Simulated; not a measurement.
# CuS4Mo, PBE: a self-consistent calculation at fixed positions

Program: an electronic-structure code (development build), plane waves with its own PAW datasets. The cell is a crystal's, with a point defect. It was generated, and needn't be a real material.

## Input

Lengths are in Å, energies in eV and positions fractional. Keys for the starting density, mixing and convergence are left out.

```yaml
crystal:
  lattice:
    - [0.113494, 3.168573, 0.009345]
    - [3.751432, -1.441606, 5.35142]
    - [2.846051, 0.084013, -5.289999]
  atoms:
    - { symbol: Cu, position: [0.995956, 0.99707, 0.997247] }
    - { symbol: S, position: [0.325223, 0.729328, 0.023593] }
    - { symbol: S, position: [0.634248, 0.263916, 0.952915] }
    - { symbol: S, position: [0.122411, 0.212693, 0.415318] }
    - { symbol: S, position: [0.856594, 0.801462, 0.575167] }
    - { symbol: Mo, position: [0.274413, 0.502286, 0.303438] }
kpoints:
  mp_grid: { grid: [6, 3, 4], shift: [0.5, 0.5, 0.5] }
magnetization:
  spin_polarized: false
scf:
  occupations: { method: fermi_dirac }
  lower_state_search: "off"
hamiltonian:
  pseudopotentials: { kind: paw }
  xc: pbe
basis:
  ecutwfc: 420
```

## Result

- Free energy: -15189.8214 eV per cell, -2531.6369 eV per atom (its zero depends on the PAW datasets)
- Energy extrapolated to zero smearing: -15189.7649 eV per cell
- Valence electrons: 57
- k-points at the start of the run: 36
- Spin: not polarised

Electrons near each atom are the smooth valence density's integral over a sphere (radii in Å: Cu 1.40, S 1.32, Mo 1.40). The spheres may overlap, only waves up to 11 Å⁻¹ are summed, and the values aren't ionic charges.

| Atom | Electrons |
|---|---|
| Cu 1 | 18.82 |
| S 2 | 5.13 |
| S 3 | 5.31 |
| S 4 | 5.26 |
| S 5 | 5.32 |
| Mo 6 | 12.59 |

Long-wave Fourier components of the smooth valence density, as its integral over the cell times exp(-iG·r), in electrons:

| h k l | d, Å | Re | Im |
|---|---|---|---|
| 0 1 0 | 5.882 | 7.38 | 0.36 |
| 0 0 1 | 5.379 | 14.4 | -9.92 |
| 0 1 -1 | 5.318 | 19.8 | -10.5 |
| 0 1 1 | 3.305 | 14.4 | 8.36 |
| 0 2 -1 | 3.262 | 12.9 | 7.56 |
| 1 0 0 | 3.105 | 14.0 | -7.54 |
| 1 -1 0 | 3.006 | 16.2 | 7.73 |
| 0 1 -2 | 3.002 | 14.5 | 5.13 |
| 0 2 0 | 2.941 | 12.7 | 0.58 |
| 1 -1 1 | 2.830 | 15.1 | -3.83 |
| 1 0 -1 | 2.767 | 18.1 | 1.21 |
| 0 0 2 | 2.689 | 14.3 | 5.39 |
| 0 2 -2 | 2.659 | 1.66 | -3.03 |
| 1 0 1 | 2.617 | 1.23 | 2.69 |

This state isn't known to be the ground state.
